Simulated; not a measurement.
# Ge2Li2Tb2, PBE: a self-consistent calculation at fixed positions

Program: an electronic-structure code (development build), plane waves with its own PAW datasets. The cell is a known structure type with other elements put in, at an estimated volume. It was generated, and needn't be a real material.

## Input

Lengths are in Å, energies in eV and positions fractional. Keys for the starting density, mixing and convergence are left out.

```yaml
crystal:
  lattice:
    - [0.0, 6.4578691, 6.4578691]
    - [3.22893455, 0.0, 3.22893455]
    - [3.22893455, 3.22893455, 0.0]
  atoms:
    - { symbol: Ge, position: [0.25, 0.5, 0.5] }
    - { symbol: Ge, position: [0.75, 0.5, 0.5] }
    - { symbol: Li, position: [0.375, 0.75, 0.75] }
    - { symbol: Li, position: [0.875, 0.75, 0.75] }
    - { symbol: Tb, position: [0.125, 0.25, 0.25] }
    - { symbol: Tb, position: [0.625, 0.25, 0.25] }
kpoints:
  mp_grid: { grid: [3, 5, 5], shift: [0.5, 0.5, 0.5] }
magnetization:
  spin_polarized: true
scf:
  occupations: { method: fermi_dirac }
hamiltonian:
  pseudopotentials: { kind: paw }
  xc: pbe
basis:
  ecutwfc: 420
```

## Result

- Free energy: -28889.8758 eV per cell, -4814.9793 eV per atom (its zero depends on the PAW datasets)
- Energy extrapolated to zero smearing: -28889.7194 eV per cell
- Valence electrons: 72
- k-points at the start of the run: 24
- Spin: collinear
- Total spin moment of the cell: about 12.0 μB

Electrons near each atom are the smooth valence density's integral over a sphere (radii in Å: Ge 1.40, Li 1.40, Tb 1.40). The spheres may overlap, only waves up to 11 Å⁻¹ are summed, and the values aren't ionic charges. The spin moments are the program's own, from other spheres that don't overlap.

| Atom | Electrons | Spin moment, μB |
|---|---|---|
| Ge 1 | 13.11 | -0.01 |
| Ge 2 | 13.11 | -0.01 |
| Li 3 | 2.77 | 0.00 |
| Li 4 | 2.77 | 0.00 |
| Tb 5 | 16.78 | 5.89 |
| Tb 6 | 16.78 | 5.89 |

Long-wave Fourier components of the smooth valence density, as the integral over the cell of the density times exp(-iG·r), in electrons:

| h k l | d, Å | Re | Im |
|---|---|---|---|
| 0 0 1 | 3.728 | -21.9 | -22.4 |
| 0 1 0 | 3.728 | -21.9 | -22.4 |
| 2 0 0 | 3.728 | -21.9 | -22.4 |
| 2 1 1 | 3.728 | -21.9 | 22.4 |
| 0 1 1 | 3.229 | -7.83 | 0.00 |
| 2 0 1 | 3.229 | -7.83 | 0.00 |
| 2 1 0 | 3.229 | -7.83 | 0.00 |
| 0 1 -1 | 2.283 | 37.2 | 0.00 |
| 2 0 -1 | 2.283 | 37.2 | 0.00 |
| 2 1 2 | 2.283 | 37.2 | 0.00 |
| 2 2 1 | 2.283 | 37.2 | 0.00 |
| 2 -1 0 | 2.283 | 37.2 | 0.00 |
| 4 1 1 | 2.283 | 37.2 | 0.00 |
| 0 1 2 | 1.947 | -14.0 | 11.8 |

This state isn't known to be the ground state. An open f shell has many self-consistent states, and a run often ends in a higher one.
